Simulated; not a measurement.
# Ba4W2Ni2O12, PBE +U: a self-consistent calculation at fixed positions

Program: an electronic-structure code (development build), plane waves with its own PAW datasets. The cell matches entry 1541639 of the Crystallography Open Database, at 1.025 times its volume per atom.

## Input

Lengths are in Å, energies in eV and positions fractional. Keys for the starting density, mixing and convergence are left out.

```yaml
crystal:
  lattice:
    - [4.06581206, 8.13162412, 4.06581206]
    - [4.06581206, 0.0, 4.06581206]
    - [-4.06581206, 0.0, 4.06581206]
  atoms:
    - { symbol: Ba, position: [0.25, 0.25, 0.0] }
    - { symbol: Ba, position: [0.75, 0.25, 0.5] }
    - { symbol: Ba, position: [0.25, 0.75, 0.5] }
    - { symbol: Ba, position: [0.75, 0.75, 0.0] }
    - { symbol: W, position: [0.0, 0.0, 0.0], spin: 1.0 }
    - { symbol: W, position: [0.5, 0.0, 0.5], spin: -1.0 }
    - { symbol: Ni, position: [0.0, 0.5, 0.5], spin: 2.0 }
    - { symbol: Ni, position: [0.5, 0.5, 0.0], spin: -2.0 }
    - { symbol: O, position: [0.0, 0.247, 0.753] }
    - { symbol: O, position: [0.5, 0.247, 0.253] }
    - { symbol: O, position: [0.247, 0.753, 0.0] }
    - { symbol: O, position: [0.747, 0.753, 0.5] }
    - { symbol: O, position: [0.0, 0.753, 0.247] }
    - { symbol: O, position: [0.5, 0.753, 0.747] }
    - { symbol: O, position: [0.253, 0.247, 0.5] }
    - { symbol: O, position: [0.753, 0.247, 0.0] }
    - { symbol: O, position: [0.0, 0.247, 0.247] }
    - { symbol: O, position: [0.5, 0.247, 0.747] }
    - { symbol: O, position: [0.0, 0.753, 0.753] }
    - { symbol: O, position: [0.5, 0.753, 0.253] }
kpoints:
  mp_grid: { grid: [3, 4, 3], shift: [0.0, 0.5, 0.0] }
magnetization:
  spin_polarized: true
scf:
  occupations: { method: fermi_dirac }
hamiltonian:
  pseudopotentials: { kind: paw }
  xc: pbe
  hubbard:
    projectors: all-electron-ortho-atomic
    sites: [{ species: Ni, l: d, u_eff: 5.45 }]
basis:
  ecutwfc: 420
```

## Result

- Free energy: -63069.9296 eV per cell, -3153.4965 eV per atom (its zero depends on the PAW datasets)
- Energy extrapolated to zero smearing: -63069.9296 eV per cell
- Valence electrons: 176
- k-points at the start of the run: 12
- Spin: collinear
- Total spin moment of the cell: about 0.0 μB

Electrons near each atom are the smooth valence density's integral over a sphere (radii in Å: Ba 1.40, W 1.40, Ni 1.38, O 0.95). The spheres may overlap, only waves up to 11 Å⁻¹ are summed, and the values aren't ionic charges. The spin moments are the program's own, from other spheres that don't overlap.

| Atom | Electrons | Spin moment, μB |
|---|---|---|
| Ba 1 | 7.42 | 0.00 |
| Ba 2 | 7.42 | 0.00 |
| Ba 3 | 7.42 | 0.00 |
| Ba 4 | 7.42 | 0.00 |
| W 5 | 12.84 | 0.01 |
| W 6 | 12.84 | -0.01 |
| Ni 7 | 17.59 | 1.71 |
| Ni 8 | 17.59 | -1.71 |
| O 9 | 5.69 | 0.03 |
| O 10 | 5.69 | -0.03 |
| O 11 | 5.69 | -0.04 |
| O 12 | 5.69 | 0.04 |
| O 13 | 5.69 | 0.03 |
| O 14 | 5.69 | -0.03 |
| O 15 | 5.69 | 0.04 |
| O 16 | 5.69 | -0.04 |
| O 17 | 5.69 | 0.03 |
| O 18 | 5.69 | -0.03 |
| O 19 | 5.69 | 0.03 |
| O 20 | 5.69 | -0.03 |

Long-wave Fourier components of the smooth valence density, as its integral over the cell times exp(-iG·r), in electrons:

| h k l | d, Å | Re | Im |
|---|---|---|---|
| 0 1 0 | 4.695 | -9.70 | 0.00 |
| 1 0 1 | 4.695 | -9.70 | 0.00 |
| 1 0 -1 | 4.695 | -9.70 | 0.00 |
| 2 1 0 | 4.695 | -9.70 | 0.00 |
| 1 1 1 | 4.066 | 48.1 | 0.00 |
| 1 1 -1 | 4.066 | 48.1 | 0.00 |
| 2 0 0 | 4.066 | 48.1 | 0.00 |
| 3 1 1 | 2.875 | 34.9 | 0.00 |
| 3 1 -1 | 2.875 | 34.9 | 0.00 |
| 0 0 2 | 2.875 | 34.9 | 0.00 |
| 1 -1 1 | 2.875 | 34.9 | 0.00 |
| 1 -1 -1 | 2.875 | 34.9 | 0.00 |
| 2 2 0 | 2.875 | 34.9 | 0.00 |
| 0 1 2 | 2.452 | -13.5 | 0.00 |

This state isn't known to be the ground state.
